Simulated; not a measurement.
# ZnS6, r2SCAN: a self-consistent calculation at fixed positions

Program: an electronic-structure code (development build), plane waves with its own PAW datasets. The system is an isolated atom, molecule or cluster in a periodic box.

## Input

Lengths are in Å, energies in eV and positions fractional. Keys for the starting density, mixing and convergence are left out.

```yaml
crystal:
  lattice:
    - [13.974468, 0.0, 0.0]
    - [0.0, 13.974468, 0.0]
    - [0.0, 0.0, 13.974468]
  atoms:
    - { symbol: Zn, position: [0.5, 0.5, 0.5] }
    - { symbol: S, position: [0.633133106, 0.5, 0.5] }
    - { symbol: S, position: [0.5, 0.633133106, 0.5] }
    - { symbol: S, position: [0.366866894, 0.5, 0.5] }
    - { symbol: S, position: [0.5, 0.366866894, 0.5] }
    - { symbol: S, position: [0.5, 0.5, 0.633133106] }
    - { symbol: S, position: [0.5, 0.5, 0.366866894] }
kpoints:
  mp_grid: { grid: [1, 1, 1], shift: [0.0, 0.0, 0.0] }
magnetization:
  spin_polarized: false
scf:
  occupations: { method: fermi_dirac }
  lower_state_search: "off"
hamiltonian:
  pseudopotentials: { kind: paw }
  xc: r2scan
basis:
  ecutwfc: 500
```

## Result

- Free energy: -8742.0275 eV per cell, -1248.8611 eV per atom (its zero depends on the PAW datasets)
- Energy extrapolated to zero smearing: -8742.0259 eV per cell
- Valence electrons: 48
- k-points at the start of the run: 1
- Spin: not polarised

Electrons near each atom are the smooth valence density's integral over a sphere (radii in Å: Zn 1.40, S 1.32). The spheres may overlap, only waves up to 11 Å⁻¹ are summed, and the values aren't ionic charges.

| Atom | Electrons |
|---|---|
| Zn 1 | 15.59 |
| S 2 | 5.47 |
| S 3 | 5.47 |
| S 4 | 5.47 |
| S 5 | 5.47 |
| S 6 | 5.47 |
| S 7 | 5.47 |

Long-wave Fourier components of the smooth valence density, as its integral over the cell times exp(-iG·r), in electrons:

| h k l | d, Å | Re | Im |
|---|---|---|---|
| 0 0 1 | 13.975 | -42.5 | 0.00 |
| 0 1 0 | 13.975 | -42.5 | 0.00 |
| 1 0 0 | 13.975 | -42.5 | 0.00 |
| 0 1 1 | 9.881 | 37.4 | 0.00 |
| 0 1 -1 | 9.881 | 37.4 | 0.00 |
| 1 0 1 | 9.881 | 37.4 | 0.00 |
| 1 0 -1 | 9.881 | 37.4 | 0.00 |
| 1 1 0 | 9.881 | 37.4 | 0.00 |
| 1 -1 0 | 9.881 | 37.4 | 0.00 |
| 1 1 1 | 8.068 | -32.6 | 0.00 |
| 1 1 -1 | 8.068 | -32.6 | 0.00 |
| 1 -1 1 | 8.068 | -32.6 | 0.00 |
| 1 -1 -1 | 8.068 | -32.6 | 0.00 |
| 0 0 2 | 6.987 | 30.3 | 0.00 |

This state isn't known to be the ground state.
